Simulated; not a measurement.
# Pr2Co2SiC, r2SCAN: a self-consistent calculation at fixed positions

Program: an electronic-structure code (development build), plane waves with its own PAW datasets. The cell is strained, with displaced atoms. It was generated, and needn't be a real material.

## Input

Lengths are in Å, energies in eV and positions fractional. Keys for the starting density, mixing and convergence are left out.

```yaml
crystal:
  lattice:
    - [-1.975334, 2.960033, 4.380143]
    - [3.930823, -0.007808, -0.003533]
    - [1.963422, 2.985574, -4.402797]
  atoms:
    - { symbol: Pr, position: [0.314437, 0.807065, 0.685903] }
    - { symbol: Pr, position: [0.681264, 0.161639, 0.298968] }
    - { symbol: Co, position: [0.788766, 0.491727, 0.809982] }
    - { symbol: Co, position: [0.20258, 0.493114, 0.209011] }
    - { symbol: Si, position: [0.003269, 0.987528, 0.991525] }
    - { symbol: C, position: [0.499033, 0.502744, 0.501259] }
kpoints:
  mp_grid: { grid: [4, 5, 4], shift: [0.0, 0.0, 0.5] }
magnetization:
  spin_polarized: false
scf:
  occupations: { method: fermi_dirac }
  lower_state_search: standard
hamiltonian:
  pseudopotentials: { kind: paw }
  xc: r2scan
basis:
  ecutwfc: 500
```

## Result

- Free energy: -25051.2392 eV per cell, -4175.2065 eV per atom (its zero depends on the PAW datasets)
- Energy extrapolated to zero smearing: -25050.8869 eV per cell
- Valence electrons: 68
- k-points at the start of the run: 40
- Spin: not polarised

Electrons near each atom are the smooth valence density's integral over a sphere (radii in Å: Pr 1.40, Co 1.39, Si 1.40, C 1.06). The spheres may overlap, only waves up to 11 Å⁻¹ are summed, and the values aren't ionic charges.

| Atom | Electrons |
|---|---|
| Pr 1 | 10.49 |
| Pr 2 | 10.48 |
| Co 3 | 17.46 |
| Co 4 | 17.49 |
| Si 5 | 3.66 |
| C 6 | 4.11 |

Long-wave Fourier components of the smooth valence density, as its integral over the cell times exp(-iG·r), in electrons:

| h k l | d, Å | Re | Im |
|---|---|---|---|
| 0 0 1 | 4.940 | 2.28 | -0.69 |
| 1 0 0 | 4.905 | -0.14 | 0.04 |
| 1 0 -1 | 4.390 | 22.7 | 2.86 |
| 1 -1 -1 | 3.590 | -24.3 | -2.06 |
| 0 1 0 | 3.585 | -22.4 | -0.53 |
| 1 -1 0 | 3.285 | -15.7 | 1.15 |
| 0 1 1 | 3.273 | -16.5 | -1.59 |
| 1 0 1 | 2.973 | -6.52 | 1.38 |
| 1 0 -2 | 2.634 | 15.0 | 0.44 |
| 0 1 -1 | 2.634 | 1.57 | -0.48 |
| 1 -1 -2 | 2.631 | 1.48 | -2.15 |
| 2 -1 -1 | 2.627 | 4.08 | -1.20 |
| 2 0 -1 | 2.618 | 12.1 | 0.34 |
| 1 1 0 | 2.617 | 2.28 | 0.19 |

This state isn't known to be the ground state.
